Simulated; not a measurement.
# ReO6MgY2, PBE: a self-consistent calculation at fixed positions

Program: an electronic-structure code (development build), plane waves with its own PAW datasets. The cell is a known structure type with other elements put in, at an estimated volume. It was generated, and needn't be a real material.

## Input

Lengths are in Å, energies in eV and positions fractional. Keys for the starting density, mixing and convergence are left out.

```yaml
crystal:
  lattice:
    - [0.0, 5.441181, 0.0]
    - [5.441181, 0.0, 0.0]
    - [2.72059, 2.72059, -3.869422]
  atoms:
    - { symbol: Re, position: [0.0, 0.0, 0.0] }
    - { symbol: O, position: [0.2466, 0.2466, 0.0] }
    - { symbol: O, position: [0.2466, 0.7534, 0.0] }
    - { symbol: O, position: [0.7534, 0.7534, 0.0] }
    - { symbol: O, position: [0.7534, 0.2466, 0.0] }
    - { symbol: Mg, position: [0.5, 0.5, 0.0] }
    - { symbol: O, position: [0.2471, 0.2471, 0.5058] }
    - { symbol: O, position: [0.7529, 0.7529, 0.4942] }
    - { symbol: "Y", position: [0.75, 0.25, 0.5] }
    - { symbol: "Y", position: [0.25, 0.75, 0.5] }
kpoints:
  mp_grid: { grid: [4, 4, 5], shift: [0.0, 0.0, 0.0] }
magnetization:
  spin_polarized: false
scf:
  occupations: { method: fermi_dirac }
  lower_state_search: "off"
hamiltonian:
  pseudopotentials: { kind: paw }
  xc: pbe
basis:
  ecutwfc: 420
```

## Result

- Free energy: -23902.1771 eV per cell, -2390.2177 eV per atom (its zero depends on the PAW datasets)
- Energy extrapolated to zero smearing: -23902.0909 eV per cell
- Valence electrons: 83
- k-points at the start of the run: 27
- Spin: not polarised

Electrons near each atom are the smooth valence density's integral over a sphere (radii in Å: Re 1.40, O 0.95, Mg 1.40, Y 1.40). The spheres may overlap, only waves up to 11 Å⁻¹ are summed, and the values aren't ionic charges.

| Atom | Electrons |
|---|---|
| Re 1 | 15.18 |
| O 2 | 5.79 |
| O 3 | 5.79 |
| O 4 | 5.79 |
| O 5 | 5.79 |
| Mg 6 | 10.64 |
| O 7 | 5.78 |
| O 8 | 5.78 |
| Y 9 | 8.65 |
| Y 10 | 8.65 |

Long-wave Fourier components of the smooth valence density, as its integral over the cell times exp(-iG·r), in electrons:

| h k l | d, Å | Re | Im |
|---|---|---|---|
| 0 1 0 | 4.451 | 3.35 | 0.00 |
| 0 1 1 | 4.451 | 3.35 | 0.00 |
| 1 0 0 | 4.451 | 3.35 | 0.00 |
| 1 0 1 | 4.451 | 3.35 | 0.00 |
| 0 0 1 | 3.869 | 15.0 | 0.00 |
| 1 -1 0 | 3.848 | 15.0 | 0.00 |
| 1 1 1 | 3.848 | 15.0 | 0.00 |
| 1 1 0 | 2.728 | 15.0 | 0.00 |
| 1 1 2 | 2.728 | 15.0 | 0.00 |
| 1 -1 1 | 2.728 | 15.0 | 0.00 |
| 1 -1 -1 | 2.728 | 15.0 | 0.00 |
| 0 2 1 | 2.721 | 15.0 | 0.00 |
| 2 0 1 | 2.721 | 15.0 | 0.00 |
| 0 1 2 | 2.331 | -0.43 | 0.00 |

This state isn't known to be the ground state.
